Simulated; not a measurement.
# Cl2OsSc6, PBE with spin-orbit coupling: a self-consistent calculation at fixed positions

Program: an electronic-structure code (development build), plane waves with its own PAW datasets. The cell is a known structure type with other elements put in, then strained and with its atoms displaced. It was generated, and needn't be a real material.

## Input

Lengths are in Å, energies in eV and positions fractional. Keys for the starting density, mixing and convergence are left out.

```yaml
crystal:
  lattice:
    - [7.409588, -0.061368, -0.102093]
    - [-3.757941, 6.53502, 0.107422]
    - [-0.051722, 0.032979, 3.809624]
  atoms:
    - { symbol: Cl, position: [0.335536, 0.672479, 0.997751] }
    - { symbol: Cl, position: [0.657932, 0.330863, 0.983802] }
    - { symbol: Os, position: [0.997537, 0.99146, 0.507882] }
    - { symbol: Sc, position: [0.609552, 0.00796, 0.484652] }
    - { symbol: Sc, position: [0.38986, 0.389191, 0.495292] }
    - { symbol: Sc, position: [0.996926, 0.617182, 0.491808] }
    - { symbol: Sc, position: [0.236985, 0.003254, 0.99778] }
    - { symbol: Sc, position: [0.774433, 0.772596, 0.999699] }
    - { symbol: Sc, position: [0.001169, 0.242764, 0.00256] }
kpoints:
  mp_grid: { grid: [3, 3, 5], shift: [0.5, 0.0, 0.5] }
magnetization:
  noncollinear: true
  spin_orbit: true
scf:
  occupations: { method: fermi_dirac }
hamiltonian:
  pseudopotentials: { kind: paw_fr }
  xc: pbe
basis:
  ecutwfc: 420
```

## Result

- Free energy: -26391.9491 eV per cell, -2932.4388 eV per atom (its zero depends on the PAW datasets)
- Energy extrapolated to zero smearing: -26391.7889 eV per cell
- Valence electrons: 96
- k-points at the start of the run: 23
- Spin: spinor wavefunctions, with every site's spin moment under 0.01 μB

Electrons near each atom are the smooth valence density's integral over a sphere (radii in Å: Cl 1.28, Os 1.40, Sc 1.40). The spheres may overlap, only waves up to 11 Å⁻¹ are summed, and the values aren't ionic charges.

| Atom | Electrons |
|---|---|
| Cl 1 | 6.22 |
| Cl 2 | 6.24 |
| Os 3 | 15.14 |
| Sc 4 | 9.49 |
| Sc 5 | 9.49 |
| Sc 6 | 9.52 |
| Sc 7 | 9.86 |
| Sc 8 | 9.91 |
| Sc 9 | 9.72 |

Long-wave Fourier components of the smooth valence density, as its integral over the cell times exp(-iG·r), in electrons:

| h k l | d, Å | Re | Im |
|---|---|---|---|
| 0 1 0 | 6.503 | 15.1 | 0.35 |
| 1 -1 0 | 6.481 | 14.4 | -1.70 |
| 1 0 0 | 6.392 | 14.6 | 0.09 |
| 0 0 1 | 3.808 | -2.22 | -0.26 |
| 1 -2 0 | 3.768 | 2.85 | 1.64 |
| 1 1 0 | 3.716 | 3.46 | 5.40 |
| 2 -1 0 | 3.703 | 4.70 | -3.53 |
| 1 -1 -1 | 3.330 | -2.99 | -0.01 |
| 0 1 1 | 3.311 | -1.80 | -0.39 |
| 1 0 -1 | 3.293 | -2.04 | -0.94 |
| 0 1 -1 | 3.262 | -2.20 | -0.65 |
| 0 2 0 | 3.252 | 7.56 | 1.43 |
| 1 0 1 | 3.250 | -1.82 | 0.00 |
| 2 -2 0 | 3.241 | 8.22 | -1.65 |

This state isn't known to be the ground state.
